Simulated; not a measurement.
# Pr2O4, r2SCAN: a self-consistent calculation at fixed positions

Program: an electronic-structure code (development build), plane waves with its own PAW datasets. The cell is a known structure type with other elements put in, at an estimated volume. It was generated, and needn't be a real material.

## Input

Lengths are in Å, energies in eV and positions fractional. Keys for the starting density, mixing and convergence are left out.

```yaml
crystal:
  lattice:
    - [2.62784573, 2.62784573, 0.0]
    - [-2.62784573, 2.62784573, 0.0]
    - [0.0, 0.0, 5.25569147]
  atoms:
    - { symbol: Pr, position: [0.0, 0.0, 0.0], spin: 2.0 }
    - { symbol: Pr, position: [0.5, 0.5, 0.5], spin: 2.0 }
    - { symbol: O, position: [0.5, 0.0, 0.25] }
    - { symbol: O, position: [0.0, 0.5, 0.75] }
    - { symbol: O, position: [0.5, 0.0, 0.75] }
    - { symbol: O, position: [0.0, 0.5, 0.25] }
kpoints:
  mp_grid: { grid: [5, 5, 4], shift: [0.0, 0.0, 0.5] }
magnetization:
  spin_polarized: true
scf:
  occupations: { method: gaussian, width: 0.0463 }
hamiltonian:
  pseudopotentials: { kind: paw }
  xc: r2scan
basis:
  ecutwfc: 500
```

## Result

- Free energy: -16181.2420 eV per cell, -2696.8737 eV per atom (its zero depends on the PAW datasets)
- Energy extrapolated to zero smearing: -16181.2420 eV per cell
- Valence electrons: 50
- k-points at the start of the run: 50 (the crystal's symmetry wasn't imposed)
- Spin: collinear
- Total spin moment of the cell: about 2.0 μB

Electrons near each atom are the smooth valence density's integral over a sphere (radii in Å: Pr 1.40, O 0.95). The spheres may overlap, only waves up to 11 Å⁻¹ are summed, and the values aren't ionic charges. The spin moments are the program's own, from other spheres that don't overlap.

| Atom | Electrons | Spin moment, μB |
|---|---|---|
| Pr 1 | 10.69 | 1.11 |
| Pr 2 | 10.69 | 1.11 |
| O 3 | 5.78 | -0.09 |
| O 4 | 5.78 | -0.09 |
| O 5 | 5.78 | -0.09 |
| O 6 | 5.78 | -0.09 |

Long-wave Fourier components of the smooth valence density, as its integral over the cell times exp(-iG·r), in electrons:

| h k l | d, Å | Re | Im |
|---|---|---|---|
| 0 1 1 | 3.034 | 11.3 | 0.00 |
| 0 1 -1 | 3.034 | 11.3 | 0.00 |
| 1 0 1 | 3.034 | 11.3 | 0.00 |
| 1 0 -1 | 3.034 | 11.3 | 0.00 |
| 0 0 2 | 2.628 | -7.63 | 0.00 |
| 1 1 0 | 2.628 | -7.63 | 0.00 |
| 1 -1 0 | 2.628 | -7.65 | 0.00 |
| 1 1 2 | 1.858 | 14.5 | 0.00 |
| 1 1 -2 | 1.858 | 14.5 | 0.00 |
| 1 -1 2 | 1.858 | 14.5 | 0.00 |
| 1 -1 -2 | 1.858 | 14.5 | 0.00 |
| 0 2 0 | 1.858 | 14.5 | 0.00 |
| 2 0 0 | 1.858 | 14.5 | 0.00 |
| 0 1 3 | 1.585 | 1.46 | 0.00 |

This state isn't known to be the ground state. An open f shell has many self-consistent states, and a run often ends in a higher one.
